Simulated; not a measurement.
# Te7Pb7Lu4H8, r2SCAN: a self-consistent calculation at fixed positions

Program: an electronic-structure code (development build), plane waves with its own PAW datasets. The cell is a stack of two films. It was generated, and needn't be a real material.

## Input

Lengths are in Å, energies in eV and positions fractional. Keys for the starting density, mixing and convergence are left out.

```yaml
crystal:
  lattice:
    - [4.159721, 0.022686, 0.073006]
    - [2.060214, -3.334139, 0.043264]
    - [0.736646, -0.078771, 41.808163]
  atoms:
    - { symbol: Te, position: [0.919442, 0.834574, 0.077354] }
    - { symbol: Te, position: [0.25104, 0.165969, 0.186894] }
    - { symbol: Te, position: [0.70883, 0.391457, 0.301123] }
    - { symbol: Te, position: [0.987321, 0.813739, 0.409475] }
    - { symbol: Te, position: [0.275185, 0.178693, 0.504655] }
    - { symbol: Te, position: [0.599213, 0.459934, 0.62013] }
    - { symbol: Te, position: [0.890114, 0.88355, 0.729134] }
    - { symbol: Pb, position: [0.279501, 0.134806, 0.024243] }
    - { symbol: Pb, position: [0.655904, 0.38835, 0.136856] }
    - { symbol: Pb, position: [0.974784, 0.785585, 0.246076] }
    - { symbol: Pb, position: [0.262257, 0.199235, 0.347807] }
    - { symbol: Pb, position: [0.644856, 0.530336, 0.45709] }
    - { symbol: Pb, position: [0.929798, 0.834854, 0.570696] }
    - { symbol: Pb, position: [0.345873, 0.129936, 0.669264] }
    - { symbol: Lu, position: [0.511517, 0.471378, 0.789137] }
    - { symbol: Lu, position: [0.872978, 0.794125, 0.846286] }
    - { symbol: Lu, position: [0.179168, 0.087683, 0.913597] }
    - { symbol: Lu, position: [0.514143, 0.45887, 0.968866] }
    - { symbol: H, position: [0.799363, 0.791995, 0.803223] }
    - { symbol: H, position: [0.178654, 0.111216, 0.862343] }
    - { symbol: H, position: [0.587474, 0.407771, 0.922271] }
    - { symbol: H, position: [0.841534, 0.817947, 0.980589] }
    - { symbol: H, position: [0.194637, 0.050689, 0.783333] }
    - { symbol: H, position: [0.555203, 0.398165, 0.835685] }
    - { symbol: H, position: [0.799505, 0.766063, 0.895737] }
    - { symbol: H, position: [0.221778, 0.120979, 0.951638] }
kpoints:
  mp_grid: { grid: [5, 5, 1], shift: [0.0, 0.5, 0.0] }
magnetization:
  spin_polarized: false
scf:
  occupations: { method: fermi_dirac }
  lower_state_search: "off"
hamiltonian:
  pseudopotentials: { kind: paw }
  xc: r2scan
total_charge: -1
basis:
  ecutwfc: 500
```

## Result

- Free energy: -191507.3252 eV per cell, -7365.6664 eV per atom (its zero depends on the PAW datasets)
- Energy extrapolated to zero smearing: -191507.1683 eV per cell
- Valence electrons: 319
- k-points at the start of the run: 13
- Spin: not polarised

Electrons near each atom are the smooth valence density's integral over a sphere (radii in Å: Te 1.40, Pb 1.40, Lu 1.40, H 0.66). The spheres may overlap, only waves up to 11 Å⁻¹ are summed, and the values aren't ionic charges.

| Atom | Electrons |
|---|---|
| Te 1 | 14.08 |
| Te 2 | 14.14 |
| Te 3 | 14.22 |
| Te 4 | 14.15 |
| Te 5 | 14.14 |
| Te 6 | 14.24 |
| Te 7 | 14.09 |
| Pb 8 | 12.00 |
| Pb 9 | 11.94 |
| Pb 10 | 11.91 |
| Pb 11 | 11.97 |
| Pb 12 | 12.03 |
| Pb 13 | 11.92 |
| Pb 14 | 11.97 |
| Lu 15 | 22.87 |
| Lu 16 | 22.95 |
| Lu 17 | 23.09 |
| Lu 18 | 22.92 |
| H 19 | 0.74 |
| H 20 | 0.67 |
| H 21 | 0.71 |
| H 22 | 0.64 |
| H 23 | 0.67 |
| H 24 | 0.72 |
| H 25 | 0.67 |
| H 26 | 0.80 |

Long-wave Fourier components of the smooth valence density, as its integral over the cell times exp(-iG·r), in electrons:

| h k l | d, Å | Re | Im |
|---|---|---|---|
| 0 0 1 | 41.788 | 25.9 | 25.2 |
| 0 0 2 | 20.894 | 3.39 | 29.6 |
| 0 0 3 | 13.930 | -6.94 | 10.0 |
| 0 0 4 | 10.447 | -1.11 | 2.79 |
| 0 0 5 | 8.358 | 9.96 | 2.23 |
| 0 0 6 | 6.965 | 5.19 | 28.8 |
| 0 0 7 | 5.970 | -9.94 | -2.13 |
| 0 0 8 | 5.224 | -14.9 | 4.10 |
| 0 0 9 | 4.643 | -13.7 | 8.00 |
| 0 0 10 | 4.179 | 5.72 | 0.83 |
| 0 0 11 | 3.799 | -7.45 | 8.60 |
| 1 0 0 | 3.550 | -1.86 | 3.11 |
| 1 0 1 | 3.545 | -12.1 | -23.4 |
| 1 0 -1 | 3.529 | 2.07 | 7.68 |

This state isn't known to be the ground state.
